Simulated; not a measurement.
# Cu2O4Cr2, PBE: a self-consistent calculation at fixed positions

Program: an electronic-structure code (development build), plane waves with its own PAW datasets. The cell is strained, with displaced atoms. It was generated, and needn't be a real material.

## Input

Lengths are in Å, energies in eV and positions fractional. Keys for the starting density, mixing and convergence are left out.

```yaml
crystal:
  lattice:
    - [2.952672, 0.001267, 0.004707]
    - [-1.475239, 2.558625, -0.00903]
    - [0.018044, -0.029549, 11.318447]
  atoms:
    - { symbol: Cu, position: [0.300608, 0.646702, 0.249155] }
    - { symbol: Cu, position: [0.648986, 0.328921, 0.753862] }
    - { symbol: O, position: [0.348885, 0.69171, 0.089948] }
    - { symbol: O, position: [0.65918, 0.300709, 0.590911] }
    - { symbol: O, position: [0.332057, 0.671174, 0.418216] }
    - { symbol: O, position: [0.638187, 0.337976, 0.911684] }
    - { symbol: Cr, position: [0.006979, 0.027032, 0.994406] }
    - { symbol: Cr, position: [0.003567, 0.004442, 0.500711] }
kpoints:
  mp_grid: { grid: [7, 7, 2], shift: [0.0, 0.0, 0.5] }
magnetization:
  spin_polarized: true
  magnetic_field: 272.54
scf:
  occupations: { method: fermi_dirac, width: 0.0768 }
hamiltonian:
  pseudopotentials: { kind: paw }
  xc: pbe
basis:
  ecutwfc: 420
```

## Result

- Free energy: -22276.7532 eV per cell, -2784.5942 eV per atom (its zero depends on the PAW datasets)
- Energy extrapolated to zero smearing: -22276.7531 eV per cell
- Valence electrons: 90
- k-points at the start of the run: 49
- Spin: collinear
- Total spin moment of the cell: about 6.0 μB

Electrons near each atom are the smooth valence density's integral over a sphere (radii in Å: Cu 1.40, O 0.95, Cr 1.40). The spheres may overlap, only waves up to 11 Å⁻¹ are summed, and the values aren't ionic charges. The spin moments are the program's own, from other spheres that don't overlap.

| Atom | Electrons | Spin moment, μB |
|---|---|---|
| Cu 1 | 18.90 | 0.01 |
| Cu 2 | 19.11 | 0.01 |
| O 3 | 5.76 | 0.01 |
| O 4 | 5.78 | 0.02 |
| O 5 | 5.79 | 0.01 |
| O 6 | 5.84 | 0.01 |
| Cr 7 | 14.26 | 2.28 |
| Cr 8 | 14.34 | 2.33 |

Long-wave Fourier components of the smooth valence density, as its integral over the cell times exp(-iG·r), in electrons:

| h k l | d, Å | Re | Im |
|---|---|---|---|
| 0 0 1 | 11.318 | 0.43 | 0.76 |
| 0 0 2 | 5.659 | -0.48 | 1.02 |
| 0 0 3 | 3.773 | -1.99 | 1.25 |
| 0 0 4 | 2.830 | 36.0 | 0.67 |
| 0 1 0 | 2.559 | -4.54 | -2.70 |
| 1 0 0 | 2.559 | -4.44 | -2.79 |
| 1 -1 0 | 2.557 | -4.72 | -0.18 |
| 0 1 -1 | 2.499 | -30.1 | -2.96 |
| 1 -1 1 | 2.497 | 30.5 | 2.40 |
| 1 0 1 | 2.496 | -30.7 | -3.60 |
| 1 0 -1 | 2.495 | 29.0 | 3.75 |
| 0 1 1 | 2.493 | 28.9 | 0.93 |
| 1 -1 -1 | 2.491 | -28.9 | -2.38 |
| 0 1 -2 | 2.337 | 25.6 | 0.52 |

This state isn't known to be the ground state.
